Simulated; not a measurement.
# Mn4Cl4O12, PBE +U: a self-consistent calculation at fixed positions

Program: an electronic-structure code (development build), plane waves with its own PAW datasets. The cell is a known structure type with other elements put in, at an estimated volume. It was generated, and needn't be a real material.

## Input

Lengths are in Å, energies in eV and positions fractional. Keys for the starting density, mixing and convergence are left out.

```yaml
crystal:
  lattice:
    - [2.73358283, 4.73471195, 0.0]
    - [8.20074849, -4.73471195, 0.0]
    - [-2.73358283, 1.57823732, 5.97164112]
  atoms:
    - { symbol: Mn, position: [0.0, 0.0, 0.0], spin: 4.5 }
    - { symbol: Mn, position: [0.5, 0.5, 0.0], spin: 4.5 }
    - { symbol: Mn, position: [0.0, 0.5, 0.5], spin: -4.5 }
    - { symbol: Mn, position: [0.5, 0.0, 0.5], spin: -4.5 }
    - { symbol: Cl, position: [0.0, 0.25, 0.75] }
    - { symbol: Cl, position: [0.5, 0.75, 0.75] }
    - { symbol: Cl, position: [0.0, 0.75, 0.25] }
    - { symbol: Cl, position: [0.5, 0.25, 0.25] }
    - { symbol: O, position: [0.134875, 0.384875, 0.75] }
    - { symbol: O, position: [0.634875, 0.884875, 0.75] }
    - { symbol: O, position: [0.134875, 0.115125, 0.75] }
    - { symbol: O, position: [0.634875, 0.615125, 0.75] }
    - { symbol: O, position: [0.23025, 0.75, 0.75] }
    - { symbol: O, position: [0.73025, 0.25, 0.75] }
    - { symbol: O, position: [0.365125, 0.115125, 0.25] }
    - { symbol: O, position: [0.865125, 0.615125, 0.25] }
    - { symbol: O, position: [0.365125, 0.384875, 0.25] }
    - { symbol: O, position: [0.865125, 0.884875, 0.25] }
    - { symbol: O, position: [0.26975, 0.75, 0.25] }
    - { symbol: O, position: [0.76975, 0.25, 0.25] }
kpoints:
  mp_grid: { grid: [4, 2, 3], shift: [0.5, 0.5, 0.5] }
magnetization:
  spin_polarized: true
scf:
  occupations: { method: fermi_dirac, width: 0.0151 }
hamiltonian:
  pseudopotentials: { kind: paw }
  xc: pbe
  hubbard:
    projectors: all-electron-ortho-atomic
    sites: [{ species: Mn, l: d, u: 3.75, j: 0.82 }]
basis:
  ecutwfc: 420
```

## Result

- Free energy: -26678.5266 eV per cell, -1333.9263 eV per atom (its zero depends on the PAW datasets)
- Energy extrapolated to zero smearing: -26678.5259 eV per cell
- Valence electrons: 160
- k-points at the start of the run: 12
- Spin: collinear
- Total spin moment of the cell: about 0.0 μB

Electrons near each atom are the smooth valence density's integral over a sphere (radii in Å: Mn 1.40, Cl 1.28, O 0.95). The spheres may overlap, only waves up to 11 Å⁻¹ are summed, and the values aren't ionic charges. The spin moments are the program's own, from other spheres that don't overlap.

| Atom | Electrons | Spin moment, μB |
|---|---|---|
| Mn 1 | 13.46 | 4.49 |
| Mn 2 | 13.46 | 4.49 |
| Mn 3 | 13.46 | -4.49 |
| Mn 4 | 13.46 | -4.49 |
| Cl 5 | 9.36 | 0.00 |
| Cl 6 | 9.36 | 0.00 |
| Cl 7 | 9.36 | 0.00 |
| Cl 8 | 9.36 | 0.00 |
| O 9 | 5.90 | 0.00 |
| O 10 | 5.90 | 0.00 |
| O 11 | 5.90 | 0.00 |
| O 12 | 5.90 | 0.00 |
| O 13 | 5.90 | 0.00 |
| O 14 | 5.90 | 0.00 |
| O 15 | 5.90 | 0.00 |
| O 16 | 5.90 | 0.00 |
| O 17 | 5.90 | 0.00 |
| O 18 | 5.90 | 0.00 |
| O 19 | 5.90 | 0.00 |
| O 20 | 5.90 | 0.00 |

Long-wave Fourier components of the smooth valence density, as its integral over the cell times exp(-iG·r), in electrons:

| h k l | d, Å | Re | Im |
|---|---|---|---|
| 1 -1 1 | 4.186 | 13.6 | 0.00 |
| 0 2 0 | 4.186 | 13.6 | 0.00 |
| 1 1 -1 | 4.186 | 13.6 | 0.00 |
| 1 -1 -1 | 3.254 | 70.7 | 0.00 |
| 1 1 1 | 3.254 | 70.7 | 0.00 |
| 0 2 -2 | 3.254 | 70.7 | 0.00 |
| 0 0 2 | 2.986 | -23.7 | 0.00 |
| 1 -3 1 | 2.734 | 30.1 | 0.00 |
| 2 0 0 | 2.734 | 30.1 | 0.00 |
| 1 3 -1 | 2.734 | 30.1 | 0.00 |
| 2 0 1 | 2.486 | 34.5 | 0.00 |
| 1 -3 2 | 2.486 | -34.5 | 0.00 |
| 1 -3 0 | 2.486 | 34.5 | 0.00 |
| 2 0 -1 | 2.486 | -34.5 | 0.00 |

This state isn't known to be the ground state.
